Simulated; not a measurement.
# Zn2P2Ca, r2SCAN: a self-consistent calculation at fixed positions

Program: an electronic-structure code (development build), plane waves with its own PAW datasets. The cell is strained, with displaced atoms. It was generated, and needn't be a real material.

## Input

Lengths are in Å, energies in eV and positions fractional. Keys for the starting density, mixing and convergence are left out.

```yaml
crystal:
  lattice:
    - [1.954248, 3.465629, 0.02959]
    - [-2.038835, 3.514465, 0.017689]
    - [0.020146, 0.046211, 6.78303]
  atoms:
    - { symbol: Zn, position: [0.354125, 0.31923, 0.635562] }
    - { symbol: Zn, position: [0.654158, 0.688886, 0.376784] }
    - { symbol: P, position: [0.336168, 0.329759, 0.260465] }
    - { symbol: P, position: [0.661902, 0.673923, 0.750128] }
    - { symbol: Ca, position: [0.984203, 0.009393, 0.99264] }
kpoints:
  mp_grid: { grid: [5, 5, 3], shift: [0.0, 0.0, 0.5] }
magnetization:
  spin_polarized: false
scf:
  occupations: { method: methfessel_paxton, width: 0.073 }
  lower_state_search: "off"
hamiltonian:
  pseudopotentials: { kind: paw }
  xc: r2scan
basis:
  ecutwfc: 500
```

## Result

- Free energy: -9995.4336 eV per cell, -1999.0867 eV per atom (its zero depends on the PAW datasets)
- Energy extrapolated to zero smearing: -9995.4336 eV per cell
- Valence electrons: 44
- k-points at the start of the run: 38
- Spin: not polarised

Electrons near each atom are the smooth valence density's integral over a sphere (radii in Å: Zn 1.40, P 1.39, Ca 1.40). The spheres may overlap, only waves up to 11 Å⁻¹ are summed, and the values aren't ionic charges.

| Atom | Electrons |
|---|---|
| Zn 1 | 11.34 |
| Zn 2 | 11.33 |
| P 3 | 4.67 |
| P 4 | 4.72 |
| Ca 5 | 8.48 |

Long-wave Fourier components of the smooth valence density, as its integral over the cell times exp(-iG·r), in electrons:

| h k l | d, Å | Re | Im |
|---|---|---|---|
| 0 0 1 | 6.782 | -6.79 | 0.97 |
| 0 1 0 | 3.502 | -3.28 | -0.16 |
| 1 1 0 | 3.489 | -5.44 | 0.73 |
| 1 0 0 | 3.429 | -6.90 | 0.89 |
| 0 0 2 | 3.391 | 0.47 | 0.98 |
| 1 1 1 | 3.120 | 4.52 | 0.79 |
| 0 1 1 | 3.114 | 18.4 | -0.96 |
| 0 1 -1 | 3.110 | 2.54 | -0.61 |
| 1 1 -1 | 3.085 | 19.1 | -0.34 |
| 1 0 1 | 3.075 | 19.3 | -0.17 |
| 1 0 -1 | 3.046 | 5.79 | 0.40 |
| 1 1 2 | 2.449 | 18.7 | -1.16 |
| 0 1 2 | 2.438 | -7.60 | 1.44 |
| 0 1 -2 | 2.434 | 19.3 | 0.07 |

This state isn't known to be the ground state.
